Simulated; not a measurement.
# Ga2CaAl2BiBa2Sb2, r2SCAN: a self-consistent calculation at fixed positions

Program: an electronic-structure code (development build), plane waves with its own PAW datasets. The cell is a stack of two films. It was generated, and needn't be a real material.

## Input

Lengths are in Å, energies in eV and positions fractional. Keys for the starting density, mixing and convergence are left out.

```yaml
crystal:
  lattice:
    - [6.672694, -0.171607, -0.156788]
    - [1.74243, -4.251963, 0.01785]
    - [-0.260769, -0.142659, 10.82917]
  atoms:
    - { symbol: Ga, position: [0.938048, 0.678856, 0.165413] }
    - { symbol: Ga, position: [0.552482, 0.840848, 0.076893] }
    - { symbol: Ca, position: [0.596081, 0.423906, 0.285074] }
    - { symbol: Al, position: [0.301136, 0.569852, 0.042082] }
    - { symbol: Al, position: [0.211054, 0.102116, 0.221687] }
    - { symbol: Bi, position: [0.623445, 0.400393, 0.669621] }
    - { symbol: Ba, position: [0.976509, 0.770245, 0.511609] }
    - { symbol: Ba, position: [0.258762, 0.026737, 0.852503] }
    - { symbol: Sb, position: [0.37587, 0.005012, 0.486865] }
    - { symbol: Sb, position: [0.867224, 0.822134, 0.852138] }
kpoints:
  mp_grid: { grid: [3, 4, 2], shift: [0.5, 0.5, 0.5] }
magnetization:
  spin_polarized: false
scf:
  occupations: { method: gaussian, width: 0.053 }
  lower_state_search: "off"
hamiltonian:
  pseudopotentials: { kind: paw }
  xc: r2scan
basis:
  ecutwfc: 500
```

## Result

- Free energy: -47823.8112 eV per cell, -4782.3811 eV per atom (its zero depends on the PAW datasets)
- Energy extrapolated to zero smearing: -47823.8070 eV per cell
- Valence electrons: 107
- k-points at the start of the run: 12
- Spin: not polarised

Electrons near each atom are the smooth valence density's integral over a sphere (radii in Å: Ga 1.40, Ca 1.40, Al 1.40, Bi 1.40, Ba 1.40, Sb 1.40). The spheres may overlap, only waves up to 11 Å⁻¹ are summed, and the values aren't ionic charges.

| Atom | Electrons |
|---|---|
| Ga 1 | 11.95 |
| Ga 2 | 12.15 |
| Ca 3 | 8.38 |
| Al 4 | 2.06 |
| Al 5 | 1.88 |
| Bi 6 | 12.81 |
| Ba 7 | 7.38 |
| Ba 8 | 7.47 |
| Sb 9 | 13.13 |
| Sb 10 | 13.06 |

Long-wave Fourier components of the smooth valence density, as its integral over the cell times exp(-iG·r), in electrons:

| h k l | d, Å | Re | Im |
|---|---|---|---|
| 0 0 1 | 10.817 | 2.41 | 1.45 |
| 1 0 0 | 6.103 | -9.94 | 12.0 |
| 1 0 -1 | 5.444 | 10.3 | 5.57 |
| 0 0 2 | 5.408 | 0.89 | -8.18 |
| 1 0 1 | 5.195 | 5.30 | 9.85 |
| 1 1 0 | 4.386 | -12.2 | 0.60 |
| 0 1 0 | 4.205 | 8.46 | 23.1 |
| 1 0 -2 | 4.162 | -15.2 | -23.6 |
| 1 1 -1 | 4.079 | -9.42 | -4.94 |
| 1 1 1 | 4.051 | -14.2 | 14.1 |
| 0 1 1 | 3.957 | 7.79 | 23.2 |
| 1 0 2 | 3.942 | 1.65 | -6.62 |
| 0 1 -1 | 3.882 | -4.79 | 10.7 |
| 0 0 3 | 3.606 | -23.6 | -1.73 |

This state isn't known to be the ground state.
